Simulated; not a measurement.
# Mo8O16, BLYP +U: a self-consistent calculation at fixed positions

Program: an electronic-structure code (development build), plane waves with its own PAW datasets. The cell is strained, with displaced atoms. It was generated, and needn't be a real material.

## Input

Lengths are in Å, energies in eV and positions fractional. Keys for the starting density, mixing and convergence are left out.

```yaml
crystal:
  lattice:
    - [5.462521, -0.001748, 0.002603]
    - [-0.003027, 9.804507, 0.040102]
    - [2.650154, 0.019079, 4.863853]
  atoms:
    - { symbol: Mo, position: [0.240948, 0.492317, 0.001576], spin: 2.0 }
    - { symbol: Mo, position: [0.2184, 0.00789, 0.023117], spin: 2.0 }
    - { symbol: Mo, position: [0.269906, 0.255808, 0.472729], spin: 2.0 }
    - { symbol: Mo, position: [0.286045, 0.756936, 0.489627], spin: 2.0 }
    - { symbol: Mo, position: [0.782795, 0.994489, 0.981666], spin: 2.0 }
    - { symbol: Mo, position: [0.793225, 0.496261, 0.993358], spin: 2.0 }
    - { symbol: Mo, position: [0.730069, 0.252933, 0.522719], spin: 2.0 }
    - { symbol: Mo, position: [0.711732, 0.753808, 0.519696], spin: 2.0 }
    - { symbol: O, position: [0.876666, 0.113959, 0.231576], spin: 0.0 }
    - { symbol: O, position: [0.891269, 0.598491, 0.229045], spin: 0.0 }
    - { symbol: O, position: [0.615745, 0.376048, 0.291716], spin: 0.0 }
    - { symbol: O, position: [0.628778, 0.87765, 0.273345], spin: 0.0 }
    - { symbol: O, position: [0.092885, 0.387758, 0.780252], spin: 0.0 }
    - { symbol: O, position: [0.130569, 0.896695, 0.753092], spin: 0.0 }
    - { symbol: O, position: [0.359901, 0.130262, 0.763365], spin: 0.0 }
    - { symbol: O, position: [0.40895, 0.643289, 0.727768], spin: 0.0 }
    - { symbol: O, position: [0.101242, 0.352938, 0.28074], spin: 0.0 }
    - { symbol: O, position: [0.097975, 0.846895, 0.304187], spin: 0.0 }
    - { symbol: O, position: [0.389768, 0.114397, 0.22728], spin: 0.0 }
    - { symbol: O, position: [0.416073, 0.611752, 0.201758], spin: 0.0 }
    - { symbol: O, position: [0.927665, 0.149978, 0.687269], spin: 0.0 }
    - { symbol: O, position: [0.910713, 0.659295, 0.715054], spin: 0.0 }
    - { symbol: O, position: [0.602509, 0.401958, 0.774986], spin: 0.0 }
    - { symbol: O, position: [0.590501, 0.897839, 0.799303], spin: 0.0 }
kpoints:
  mp_grid: { grid: [4, 2, 4], shift: [0.0, 0.5, 0.5] }
magnetization:
  spin_polarized: true
scf:
  occupations: { method: fermi_dirac }
hamiltonian:
  pseudopotentials: { kind: paw }
  xc: blyp
  hubbard:
    projectors: all-electron-ortho-atomic
    sites: [{ species: Mo, l: d, u_eff: 3.33 }]
basis:
  ecutwfc: 420
```

## Result

- Free energy: -48838.5666 eV per cell, -2034.9403 eV per atom (its zero depends on the PAW datasets)
- Energy extrapolated to zero smearing: -48838.5507 eV per cell
- Valence electrons: 208
- k-points at the start of the run: 16
- Spin: collinear

Electrons near each atom are the smooth valence density's integral over a sphere (radii in Å: Mo 1.40, O 0.95). The spheres may overlap, only waves up to 11 Å⁻¹ are summed, and the values aren't ionic charges. The spin moments are the program's own, from other spheres that don't overlap.

| Atom | Electrons | Spin moment, μB |
|---|---|---|
| Mo 1 | 13.36 | 0.61 |
| Mo 2 | 13.63 | 0.46 |
| Mo 3 | 13.50 | 0.69 |
| Mo 4 | 13.44 | 0.44 |
| Mo 5 | 13.40 | -0.55 |
| Mo 6 | 13.61 | -0.52 |
| Mo 7 | 13.23 | -0.72 |
| Mo 8 | 13.42 | -0.46 |
| O 9 | 5.84 | 0.01 |
| O 10 | 5.83 | -0.01 |
| O 11 | 5.87 | 0.00 |
| O 12 | 5.90 | 0.00 |
| O 13 | 5.91 | 0.00 |
| O 14 | 5.87 | -0.02 |
| O 15 | 5.88 | -0.01 |
| O 16 | 5.89 | 0.00 |
| O 17 | 5.88 | 0.01 |
| O 18 | 5.81 | 0.01 |
| O 19 | 5.83 | 0.01 |
| O 20 | 5.75 | 0.00 |
| O 21 | 5.85 | -0.01 |
| O 22 | 5.77 | -0.01 |
| O 23 | 5.85 | 0.00 |
| O 24 | 5.82 | -0.01 |

Long-wave Fourier components of the smooth valence density, as the integral over the cell of the density times exp(-iG·r), in electrons:

| h k l | d, Å | Re | Im |
|---|---|---|---|
| 0 1 0 | 9.804 | 0.35 | -1.12 |
| 0 2 0 | 4.902 | 1.10 | 3.78 |
| 0 0 1 | 4.862 | -1.08 | 0.30 |
| 1 0 0 | 4.795 | 1.18 | -0.88 |
| 1 0 1 | 4.730 | 6.75 | -1.07 |
| 0 1 1 | 4.370 | -2.94 | -0.75 |
| 0 1 -1 | 4.342 | 1.14 | -1.32 |
| 1 -1 0 | 4.315 | 2.81 | 2.20 |
| 1 1 0 | 4.300 | -0.96 | -6.29 |
| 1 1 1 | 4.266 | -2.27 | 3.47 |
| 1 -1 1 | 4.254 | 0.20 | -0.76 |
| 0 2 1 | 3.466 | 71.0 | -3.69 |
| 0 2 -1 | 3.438 | 72.0 | -1.59 |
| 1 -2 0 | 3.436 | 9.66 | 1.90 |

This state isn't known to be the ground state.
